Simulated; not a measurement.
# PtBr2, PBE: a self-consistent calculation at fixed positions

Program: an electronic-structure code (development build), plane waves with its own PAW datasets. The cell is a known structure type with other elements put in, then strained and with its atoms displaced. It was generated, and needn't be a real material.

## Input

Lengths are in Å, energies in eV and positions fractional. Keys for the starting density, mixing and convergence are left out.

```yaml
crystal:
  lattice:
    - [1.908601, 3.315634, -0.009931]
    - [-1.919039, 3.321661, -0.007992]
    - [-0.003225, -0.017208, 6.387089]
  atoms:
    - { symbol: Pt, position: [0.02291, 0.036778, 0.967721] }
    - { symbol: Br, position: [0.344464, 0.313862, 0.254878] }
    - { symbol: Br, position: [0.670791, 0.679114, 0.761919] }
kpoints:
  mp_grid: { grid: [5, 5, 3], shift: [0.5, 0.0, 0.0] }
magnetization:
  spin_polarized: false
scf:
  occupations: { method: fermi_dirac }
  lower_state_search: "off"
hamiltonian:
  pseudopotentials: { kind: paw }
  xc: pbe
basis:
  ecutwfc: 420
```

## Result

- Free energy: -18088.8141 eV per cell, -6029.6047 eV per atom (its zero depends on the PAW datasets)
- Energy extrapolated to zero smearing: -18088.7245 eV per cell
- Valence electrons: 32
- k-points at the start of the run: 38
- Spin: not polarised

Electrons near each atom are the smooth valence density's integral over a sphere (radii in Å: Pt 1.40, Br 1.40). The spheres may overlap, only waves up to 11 Å⁻¹ are summed, and the values aren't ionic charges.

| Atom | Electrons |
|---|---|
| Pt 1 | 16.76 |
| Br 2 | 5.95 |
| Br 3 | 6.11 |

Long-wave Fourier components of the smooth valence density, as its integral over the cell times exp(-iG·r), in electrons:

| h k l | d, Å | Re | Im |
|---|---|---|---|
| 0 0 1 | 6.387 | 15.8 | 3.10 |
| 0 1 0 | 3.320 | 8.76 | -2.76 |
| 1 1 0 | 3.319 | 7.21 | -4.21 |
| 1 0 0 | 3.311 | 8.22 | -1.54 |
| 0 0 2 | 3.193 | 4.30 | 5.22 |
| 1 1 -1 | 2.951 | 4.37 | -6.00 |
| 0 1 -1 | 2.948 | 14.5 | -4.16 |
| 1 0 -1 | 2.944 | 14.5 | -3.65 |
| 0 1 1 | 2.944 | 5.66 | -0.14 |
| 1 1 1 | 2.938 | 14.8 | -2.11 |
| 1 0 1 | 2.935 | 5.95 | 1.11 |
| 1 1 -2 | 2.307 | 7.13 | -5.57 |
| 0 1 -2 | 2.304 | 7.66 | -4.66 |
| 1 0 -2 | 2.303 | 8.37 | -4.14 |

This state isn't known to be the ground state.
